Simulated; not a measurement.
# Sn6Pr3Ni6, a composed functional: a self-consistent calculation at fixed positions

Program: an electronic-structure code (development build), plane waves with its own PAW datasets. The cell is a slab in vacuum. It was generated, and needn't be a real material.

## Input

Lengths are in Å, energies in eV and positions fractional. Keys for the starting density, mixing and convergence are left out.

```yaml
crystal:
  lattice:
    - [8.755838, 0.0, 0.0]
    - [1.169664, 4.221267, 0.0]
    - [0.0, 0.0, 17.254822]
  atoms:
    - { symbol: Sn, position: [0.321481, 0.383181, 0.02281] }
    - { symbol: Sn, position: [0.75476, 0.098526, 0.195796] }
    - { symbol: Sn, position: [0.174457, 0.928032, 0.316187] }
    - { symbol: Sn, position: [0.130649, 0.402337, 0.135807] }
    - { symbol: Sn, position: [0.549032, 0.210996, 0.296793] }
    - { symbol: Sn, position: [0.002452, 0.997346, 0.439982] }
    - { symbol: Pr, position: [0.994078, 0.054114, 0.015395] }
    - { symbol: Pr, position: [0.445207, 0.779729, 0.161598] }
    - { symbol: Pr, position: [0.8537, 0.570363, 0.318646] }
    - { symbol: Ni, position: [0.837813, 0.610015, 0.121076] }
    - { symbol: Ni, position: [0.253377, 0.414504, 0.286575] }
    - { symbol: Ni, position: [0.67077, 0.211326, 0.44911] }
    - { symbol: Ni, position: [0.626965, 0.196428, 0.057494] }
    - { symbol: Ni, position: [0.05743, 0.968907, 0.19738] }
    - { symbol: Ni, position: [0.463246, 0.731641, 0.371322] }
kpoints:
  mp_grid: { grid: [2, 4, 1], shift: [0.5, 0.5, 0.0] }
magnetization:
  spin_polarized: false
scf:
  occupations: { method: fermi_dirac }
  lower_state_search: "off"
hamiltonian:
  pseudopotentials: { kind: paw }
  xc:
    exchange: { pbe: { weight: 1.0, kappa: 0.676, mu: 0.1338 } }
    correlation: lda
basis:
  ecutwfc: 420
```

## Result

- Free energy: -91753.6937 eV per cell, -6116.9129 eV per atom (its zero depends on the PAW datasets)
- Energy extrapolated to zero smearing: -91752.8008 eV per cell
- Valence electrons: 231
- k-points at the start of the run: 4
- Spin: not polarised

Electrons near each atom are the smooth valence density's integral over a sphere (radii in Å: Sn 1.40, Pr 1.40, Ni 1.38). The spheres may overlap, only waves up to 11 Å⁻¹ are summed, and the values aren't ionic charges.

| Atom | Electrons |
|---|---|
| Sn 1 | 12.37 |
| Sn 2 | 12.67 |
| Sn 3 | 12.81 |
| Sn 4 | 12.64 |
| Sn 5 | 12.58 |
| Sn 6 | 12.27 |
| Pr 7 | 10.42 |
| Pr 8 | 10.40 |
| Pr 9 | 10.41 |
| Ni 10 | 17.58 |
| Ni 11 | 17.83 |
| Ni 12 | 17.08 |
| Ni 13 | 17.32 |
| Ni 14 | 17.92 |
| Ni 15 | 17.32 |

Long-wave Fourier components of the smooth valence density, as its integral over the cell times exp(-iG·r), in electrons:

| h k l | d, Å | Re | Im |
|---|---|---|---|
| 0 0 1 | 17.255 | 20.9 | -151 |
| 0 0 2 | 8.627 | -13.0 | -7.10 |
| 1 0 0 | 8.438 | 5.22 | 4.57 |
| 1 0 1 | 7.580 | 7.59 | -7.48 |
| 1 0 -1 | 7.580 | 16.7 | 2.66 |
| 1 0 2 | 6.032 | 6.02 | 1.67 |
| 1 0 -2 | 6.032 | -21.3 | 44.9 |
| 0 0 3 | 5.752 | 12.0 | -35.7 |
| 1 0 3 | 4.753 | 1.87 | -17.5 |
| 1 0 -3 | 4.753 | -57.1 | -38.3 |
| 0 0 4 | 4.314 | -5.31 | -8.12 |
| 1 1 0 | 4.257 | 30.8 | 26.0 |
| 0 1 0 | 4.221 | 13.1 | -24.7 |
| 2 0 0 | 4.219 | 1.48 | -20.1 |

This state isn't known to be the ground state.
